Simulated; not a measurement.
# P2Na2Au2, PBE: a self-consistent calculation at fixed positions

Program: an electronic-structure code (development build), plane waves with its own PAW datasets. The cell is a known structure type with other elements put in, then strained and with its atoms displaced. It was generated, and needn't be a real material.

## Input

Lengths are in Å, energies in eV and positions fractional. Keys for the starting density, mixing and convergence are left out.

```yaml
crystal:
  lattice:
    - [4.07147, 0.024822, -0.093659]
    - [-2.014239, 3.611475, 0.037278]
    - [-0.179327, -0.021117, 8.007827]
  atoms:
    - { symbol: P, position: [0.365214, 0.676391, 0.259427] }
    - { symbol: P, position: [0.66482, 0.321611, 0.740352] }
    - { symbol: Na, position: [0.01336, 0.967522, 0.011736] }
    - { symbol: Na, position: [0.994959, 0.02492, 0.494978] }
    - { symbol: Au, position: [0.314926, 0.66231, 0.757796] }
    - { symbol: Au, position: [0.648236, 0.327754, 0.242975] }
kpoints:
  mp_grid: { grid: [5, 5, 3], shift: [0.5, 0.5, 0.0] }
magnetization:
  spin_polarized: false
scf:
  occupations: { method: fermi_dirac }
  lower_state_search: "off"
hamiltonian:
  pseudopotentials: { kind: paw }
  xc: pbe
basis:
  ecutwfc: 420
```

## Result

- Free energy: -30784.3418 eV per cell, -5130.7236 eV per atom (its zero depends on the PAW datasets)
- Energy extrapolated to zero smearing: -30784.2837 eV per cell
- Valence electrons: 66
- k-points at the start of the run: 38
- Spin: not polarised

Electrons near each atom are the smooth valence density's integral over a sphere (radii in Å: P 1.39, Na 1.40, Au 1.40). The spheres may overlap, only waves up to 11 Å⁻¹ are summed, and the values aren't ionic charges.

| Atom | Electrons |
|---|---|
| P 1 | 4.79 |
| P 2 | 4.70 |
| Na 3 | 8.34 |
| Na 4 | 8.33 |
| Au 5 | 18.04 |
| Au 6 | 18.09 |

Long-wave Fourier components of the smooth valence density, as its integral over the cell times exp(-iG·r), in electrons:

| h k l | d, Å | Re | Im |
|---|---|---|---|
| 0 0 1 | 8.002 | 1.11 | -0.89 |
| 0 0 2 | 4.001 | -19.3 | -0.49 |
| 0 1 0 | 3.624 | -1.55 | -0.09 |
| 1 0 0 | 3.566 | -1.95 | -1.67 |
| 1 -1 0 | 3.530 | -1.79 | -1.59 |
| 1 0 -1 | 3.309 | -18.7 | -3.09 |
| 0 1 -1 | 3.307 | 17.5 | 3.89 |
| 0 1 1 | 3.295 | -18.5 | 1.15 |
| 1 -1 -1 | 3.274 | 17.4 | -0.34 |
| 1 0 1 | 3.207 | 17.5 | 1.16 |
| 1 -1 1 | 3.186 | -18.4 | -6.07 |
| 1 0 -2 | 2.719 | 22.8 | 1.16 |
| 1 -1 -2 | 2.697 | 26.2 | 0.86 |
| 0 1 -2 | 2.692 | 25.6 | 1.24 |

This state isn't known to be the ground state.
